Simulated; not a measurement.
# Pb2Ti2O6, r2SCAN: a self-consistent calculation at fixed positions

Program: an electronic-structure code (development build), plane waves with its own PAW datasets. The cell matches entry 2107529 of the Crystallography Open Database, at 1.014 times its volume per atom.

## Input

Lengths are in Å, energies in eV and positions fractional. Keys for the starting density, mixing and convergence are left out.

```yaml
crystal:
  lattice:
    - [7.96386376, 0.0, 0.0]
    - [0.0, 3.98193188, 0.0]
    - [0.0, 0.0, 3.98193188]
  atoms:
    - { symbol: Pb, position: [0.0, 0.0, 0.0] }
    - { symbol: Pb, position: [0.5, 0.0, 0.0] }
    - { symbol: Ti, position: [0.25, 0.5, 0.5] }
    - { symbol: Ti, position: [0.75, 0.5, 0.5] }
    - { symbol: O, position: [0.0, 0.5, 0.5] }
    - { symbol: O, position: [0.5, 0.5, 0.5] }
    - { symbol: O, position: [0.25, 0.0, 0.5] }
    - { symbol: O, position: [0.75, 0.0, 0.5] }
    - { symbol: O, position: [0.25, 0.5, 0.0] }
    - { symbol: O, position: [0.75, 0.5, 0.0] }
kpoints:
  mp_grid: { grid: [3, 5, 5], shift: [0.0, 0.0, 0.0] }
magnetization:
  spin_polarized: true
scf:
  occupations: { method: fermi_dirac }
hamiltonian:
  pseudopotentials: { kind: paw }
  xc: r2scan
basis:
  ecutwfc: 500
```

## Result

- Free energy: -32271.4315 eV per cell, -3227.1431 eV per atom (its zero depends on the PAW datasets)
- Energy extrapolated to zero smearing: -32271.4315 eV per cell
- Valence electrons: 88
- k-points at the start of the run: 12
- Spin: collinear, with every site's spin moment under 0.01 μB

Electrons near each atom are the smooth valence density's integral over a sphere (radii in Å: Pb 1.40, Ti 1.40, O 0.95). The spheres may overlap, only waves up to 11 Å⁻¹ are summed, and the values aren't ionic charges.

| Atom | Electrons |
|---|---|
| Pb 1 | 11.74 |
| Pb 2 | 11.74 |
| Ti 3 | 11.66 |
| Ti 4 | 11.66 |
| O 5 | 5.71 |
| O 6 | 5.71 |
| O 7 | 5.71 |
| O 8 | 5.71 |
| O 9 | 5.71 |
| O 10 | 5.71 |

Long-wave Fourier components of the smooth valence density, as its integral over the cell times exp(-iG·r), in electrons:

| h k l | d, Å | Re | Im |
|---|---|---|---|
| 0 0 1 | 3.982 | -8.70 | 0.00 |
| 0 1 0 | 3.982 | -8.70 | 0.00 |
| 2 0 0 | 3.982 | -8.70 | 0.00 |
| 0 1 1 | 2.816 | 18.8 | 0.00 |
| 0 1 -1 | 2.816 | 18.8 | 0.00 |
| 2 0 1 | 2.816 | 18.8 | 0.00 |
| 2 0 -1 | 2.816 | 18.8 | 0.00 |
| 2 1 0 | 2.816 | 18.8 | 0.00 |
| 2 -1 0 | 2.816 | 18.8 | 0.00 |
| 2 1 1 | 2.299 | 21.3 | 0.00 |
| 2 1 -1 | 2.299 | 21.3 | 0.00 |
| 2 -1 1 | 2.299 | 21.3 | 0.00 |
| 2 -1 -1 | 2.299 | 21.3 | 0.00 |
| 0 0 2 | 1.991 | 36.1 | 0.00 |

This state isn't known to be the ground state.
